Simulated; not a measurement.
# Si4Ta4Rh4, r2SCAN: a self-consistent calculation at fixed positions

Program: an electronic-structure code (development build), plane waves with its own PAW datasets. The cell is strained, with displaced atoms. It was generated, and needn't be a real material.

## Input

Lengths are in Å, energies in eV and positions fractional. Keys for the starting density, mixing and convergence are left out.

```yaml
crystal:
  lattice:
    - [6.295374, -0.003065, -0.079375]
    - [-0.001804, 3.765253, 0.037089]
    - [-0.090996, 0.072238, 7.287735]
  atoms:
    - { symbol: Si, position: [0.774346, 0.23006, 0.648535] }
    - { symbol: Si, position: [0.748414, 0.738669, 0.153187] }
    - { symbol: Si, position: [0.271762, 0.273092, 0.868889] }
    - { symbol: Si, position: [0.223917, 0.759065, 0.382804] }
    - { symbol: Ta, position: [0.028139, 0.222127, 0.197176] }
    - { symbol: Ta, position: [0.49808, 0.741553, 0.675577] }
    - { symbol: Ta, position: [0.523893, 0.256837, 0.309295] }
    - { symbol: Ta, position: [0.979201, 0.772628, 0.836243] }
    - { symbol: Rh, position: [0.154335, 0.230315, 0.552702] }
    - { symbol: Rh, position: [0.376927, 0.746813, 0.052498] }
    - { symbol: Rh, position: [0.62003, 0.278453, 0.918875] }
    - { symbol: Rh, position: [0.812734, 0.729336, 0.453218] }
kpoints:
  mp_grid: { grid: [3, 5, 3], shift: [0.5, 0.5, 0.5] }
magnetization:
  spin_polarized: false
scf:
  occupations: { method: fermi_dirac }
  lower_state_search: "off"
hamiltonian:
  pseudopotentials: { kind: paw }
  xc: r2scan
basis:
  ecutwfc: 500
```

## Result

- Free energy: -68002.5073 eV per cell, -5666.8756 eV per atom (its zero depends on the PAW datasets)
- Energy extrapolated to zero smearing: -68002.4444 eV per cell
- Valence electrons: 136
- k-points at the start of the run: 23
- Spin: not polarised

Electrons near each atom are the smooth valence density's integral over a sphere (radii in Å: Si 1.40, Ta 1.40, Rh 1.40). The spheres may overlap, only waves up to 11 Å⁻¹ are summed, and the values aren't ionic charges.

| Atom | Electrons |
|---|---|
| Si 1 | 4.42 |
| Si 2 | 4.23 |
| Si 3 | 4.32 |
| Si 4 | 4.18 |
| Ta 5 | 11.25 |
| Ta 6 | 11.35 |
| Ta 7 | 11.21 |
| Ta 8 | 11.19 |
| Rh 9 | 16.80 |
| Rh 10 | 16.78 |
| Rh 11 | 16.95 |
| Rh 12 | 16.91 |

Long-wave Fourier components of the smooth valence density, as the integral over the cell of the density times exp(-iG·r), in electrons:

| h k l | d, Å | Re | Im |
|---|---|---|---|
| 0 0 1 | 7.285 | -1.27 | 1.80 |
| 1 0 0 | 6.294 | -7.16 | 2.33 |
| 1 0 -1 | 4.823 | -14.5 | -1.19 |
| 1 0 1 | 4.705 | -17.2 | -4.07 |
| 0 1 0 | 3.765 | -0.79 | 0.27 |
| 0 0 2 | 3.643 | 14.5 | 3.52 |
| 0 1 1 | 3.372 | -6.79 | 0.92 |
| 0 1 -1 | 3.318 | 4.53 | 1.68 |
| 1 -1 0 | 3.232 | 10.1 | -1.83 |
| 1 1 0 | 3.230 | -0.24 | -5.58 |
| 1 0 -2 | 3.187 | 18.7 | -1.04 |
| 2 0 0 | 3.147 | 10.8 | -4.74 |
| 1 0 2 | 3.119 | -21.5 | -2.78 |
| 1 -1 -1 | 2.987 | -28.0 | -1.77 |

This state isn't known to be the ground state.
